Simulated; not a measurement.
# NdB2Ru3, LDA: a self-consistent calculation at fixed positions

Program: an electronic-structure code (development build), plane waves with its own PAW datasets. The cell is a slab in vacuum. It was generated, and needn't be a real material.

## Input

Lengths are in Å, energies in eV and positions fractional. Keys for the starting density, mixing and convergence are left out.

```yaml
crystal:
  lattice:
    - [5.706653, 0.0, 0.0]
    - [-2.904914, 4.79443, 0.0]
    - [0.0, 0.0, 18.62433529]
  atoms:
    - { symbol: Nd, position: [0.962384, 0.933313, 0.54360787], spin: 3.0 }
    - { symbol: B, position: [0.384376, 0.670118, 0.5331345] }
    - { symbol: B, position: [0.655545, 0.334783, 0.5322101] }
    - { symbol: Ru, position: [0.482261, 0.01766, 0.45639213], spin: 2.0 }
    - { symbol: Ru, position: [0.525169, 0.542087, 0.46384775], spin: 2.0 }
    - { symbol: Ru, position: [0.01729, 0.554423, 0.46880196], spin: 2.0 }
kpoints:
  mp_grid: { grid: [4, 4, 1], shift: [0.5, 0.0, 0.0] }
magnetization:
  spin_polarized: true
scf:
  occupations: { method: fermi_dirac }
hamiltonian:
  pseudopotentials: { kind: paw }
  xc: lda
efield:
  axis: 3
  dipole_correction: true
  amplitude: 0.085
basis:
  ecutwfc: 420
```

## Result

- Free energy: -24710.5361 eV per cell, -4118.4227 eV per atom (its zero depends on the PAW datasets)
- Energy extrapolated to zero smearing: -24710.2449 eV per cell
- Valence electrons: 68
- k-points at the start of the run: 8
- Spin: collinear
- Total spin moment of the cell: about 2.6 μB

Electrons near each atom are the smooth valence density's integral over a sphere (radii in Å: Nd 1.40, B 1.15, Ru 1.40). The spheres may overlap, only waves up to 11 Å⁻¹ are summed, and the values aren't ionic charges. The spin moments are the program's own, from other spheres that don't overlap.

| Atom | Electrons | Spin moment, μB |
|---|---|---|
| Nd 1 | 11.62 | 3.16 |
| B 2 | 3.00 | 0.01 |
| B 3 | 2.79 | 0.01 |
| Ru 4 | 15.11 | -0.20 |
| Ru 5 | 15.44 | -0.10 |
| Ru 6 | 15.20 | -0.27 |

Long-wave Fourier components of the smooth valence density, as its integral over the cell times exp(-iG·r), in electrons:

| h k l | d, Å | Re | Im |
|---|---|---|---|
| 0 0 1 | 18.624 | -64.9 | -6.09 |
| 0 0 2 | 9.312 | 56.5 | 11.5 |
| 0 0 3 | 6.208 | -44.3 | -15.7 |
| 1 -1 0 | 4.927 | -4.05 | -6.19 |
| 1 0 0 | 4.881 | -5.96 | 1.94 |
| 0 1 0 | 4.794 | -4.97 | 10.4 |
| 1 -1 1 | 4.763 | 3.37 | 11.1 |
| 1 -1 -1 | 4.763 | 4.57 | 0.76 |
| 1 0 1 | 4.721 | 4.78 | 3.85 |
| 1 0 -1 | 4.721 | 6.51 | -7.52 |
| 0 0 4 | 4.656 | 30.7 | 18.4 |
| 0 1 1 | 4.643 | 5.24 | -6.48 |
| 0 1 -1 | 4.643 | 5.01 | -13.5 |
| 1 -1 2 | 4.355 | -2.59 | -14.7 |

This state isn't known to be the ground state. An open f shell has many self-consistent states, and a run often ends in a higher one.
